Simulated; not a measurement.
# O8Re2Pb2, r2SCAN: a self-consistent calculation at fixed positions

Program: an electronic-structure code (development build), plane waves with its own PAW datasets. The cell is a known structure type with other elements put in, at an estimated volume. It was generated, and needn't be a real material.

## Input

Lengths are in Å, energies in eV and positions fractional. Keys for the starting density, mixing and convergence are left out.

```yaml
crystal:
  lattice:
    - [3.840869, 0.0, 0.0]
    - [1.920435, -7.46063, 0.0]
    - [0.0, 0.0, -5.536694]
  atoms:
    - { symbol: O, position: [0.188, 0.624, 0.515] }
    - { symbol: O, position: [0.812, 0.376, 0.015] }
    - { symbol: O, position: [0.812, 0.376, 0.485] }
    - { symbol: O, position: [0.188, 0.624, 0.985] }
    - { symbol: Re, position: [0.0839, 0.8322, 0.75] }
    - { symbol: Re, position: [0.9161, 0.1678, 0.25] }
    - { symbol: Pb, position: [0.312, 0.376, 0.75] }
    - { symbol: Pb, position: [0.688, 0.624, 0.25] }
    - { symbol: O, position: [0.591, 0.818, 0.75] }
    - { symbol: O, position: [0.409, 0.182, 0.25] }
    - { symbol: O, position: [0.0, 0.0, 0.0] }
    - { symbol: O, position: [0.0, 0.0, 0.5] }
kpoints:
  mp_grid: { grid: [5, 3, 3], shift: [0.0, 0.0, 0.5] }
magnetization:
  spin_polarized: false
scf:
  occupations: { method: fermi_dirac }
  lower_state_search: "off"
hamiltonian:
  pseudopotentials: { kind: paw }
  xc: r2scan
basis:
  ecutwfc: 500
```

## Result

- Free energy: -50149.4211 eV per cell, -4179.1184 eV per atom (its zero depends on the PAW datasets)
- Energy extrapolated to zero smearing: -50149.3612 eV per cell
- Valence electrons: 106
- k-points at the start of the run: 16
- Spin: not polarised

Electrons near each atom are the smooth valence density's integral over a sphere (radii in Å: O 0.95, Re 1.40, Pb 1.40). The spheres may overlap, only waves up to 11 Å⁻¹ are summed, and the values aren't ionic charges.

| Atom | Electrons |
|---|---|
| O 1 | 5.72 |
| O 2 | 5.72 |
| O 3 | 5.72 |
| O 4 | 5.72 |
| Re 5 | 14.48 |
| Re 6 | 14.48 |
| Pb 7 | 11.96 |
| Pb 8 | 11.96 |
| O 9 | 5.78 |
| O 10 | 5.78 |
| O 11 | 5.84 |
| O 12 | 5.84 |

Long-wave Fourier components of the smooth valence density, as its integral over the cell times exp(-iG·r), in electrons:

| h k l | d, Å | Re | Im |
|---|---|---|---|
| 0 1 0 | 7.461 | -4.66 | 0.00 |
| 0 1 1 | 4.446 | -15.6 | 0.00 |
| 0 1 -1 | 4.446 | 15.6 | 0.00 |
| 0 2 0 | 3.730 | -6.21 | 0.00 |
| 1 1 0 | 3.720 | 18.9 | 0.00 |
| 1 0 0 | 3.720 | 18.9 | 0.00 |
| 0 2 1 | 3.094 | -34.7 | 0.00 |
| 0 2 -1 | 3.094 | 34.7 | 0.00 |
| 1 0 1 | 3.088 | 19.2 | 0.00 |
| 1 0 -1 | 3.088 | -19.2 | 0.00 |
| 1 1 1 | 3.088 | -19.2 | 0.00 |
| 1 1 -1 | 3.088 | 19.2 | 0.00 |
| 1 2 0 | 3.040 | 7.32 | 0.00 |
| 1 -1 0 | 3.040 | 7.32 | 0.00 |

This state isn't known to be the ground state.
